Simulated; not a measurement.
# BaCo2As2, r2SCAN: a self-consistent calculation at fixed positions

Program: an electronic-structure code (development build), plane waves with its own PAW datasets. The cell is a known structure type with other elements put in, then strained and with its atoms displaced. It was generated, and needn't be a real material.

## Input

Lengths are in Å, energies in eV and positions fractional. Keys for the starting density, mixing and convergence are left out.

```yaml
crystal:
  lattice:
    - [-2.810837, 2.70752, -0.066598]
    - [0.057774, 2.610879, 6.393308]
    - [2.755516, 2.651808, 0.007421]
  atoms:
    - { symbol: Ba, position: [0.024537, 0.98395, 0.000955] }
    - { symbol: Co, position: [0.837711, 0.453869, 0.297408] }
    - { symbol: Co, position: [0.318883, 0.473313, 0.695653] }
    - { symbol: As, position: [0.648183, 0.700933, 0.697325] }
    - { symbol: As, position: [0.349191, 0.307146, 0.30819] }
kpoints:
  mp_grid: { grid: [5, 3, 5], shift: [0.5, 0.0, 0.5] }
magnetization:
  spin_polarized: false
scf:
  occupations: { method: cold, width: 0.017 }
  lower_state_search: "off"
hamiltonian:
  pseudopotentials: { kind: paw }
  xc: r2scan
basis:
  ecutwfc: 500
```

## Result

- Free energy: -25958.1351 eV per cell, -5191.6270 eV per atom (its zero depends on the PAW datasets)
- Energy extrapolated to zero smearing: -25958.1350 eV per cell
- Valence electrons: 74
- k-points at the start of the run: 38
- Spin: not polarised

Electrons near each atom are the smooth valence density's integral over a sphere (radii in Å: Ba 1.40, Co 1.39, As 1.40). The spheres may overlap, only waves up to 11 Å⁻¹ are summed, and the values aren't ionic charges.

| Atom | Electrons |
|---|---|
| Ba 1 | 7.42 |
| Co 2 | 17.28 |
| Co 3 | 17.24 |
| As 4 | 14.29 |
| As 5 | 15.02 |

Long-wave Fourier components of the smooth valence density, as the integral over the cell of the density times exp(-iG·r), in electrons:

| h k l | d, Å | Re | Im |
|---|---|---|---|
| 0 1 0 | 6.420 | -32.1 | -6.16 |
| 1 0 0 | 3.766 | -7.32 | -1.62 |
| 1 1 0 | 3.696 | -8.24 | -0.02 |
| 0 1 1 | 3.666 | -6.08 | 2.95 |
| 0 0 1 | 3.660 | -11.8 | -0.10 |
| 0 2 0 | 3.210 | 10.3 | 13.1 |
| 1 -1 0 | 2.932 | 19.8 | 1.85 |
| 0 2 1 | 2.855 | 15.2 | -2.80 |
| 0 1 -1 | 2.847 | 31.5 | 2.03 |
| 1 2 0 | 2.834 | 20.1 | -0.60 |
| 1 0 -1 | 2.782 | 0.91 | 11.6 |
| 1 1 1 | 2.679 | -1.19 | 4.64 |
| 1 -1 -1 | 2.578 | 18.2 | -16.1 |
| 1 1 -1 | 2.529 | 12.9 | -6.32 |

This state isn't known to be the ground state. Spin polarisation was switched off, and a magnetic state may lie much lower.
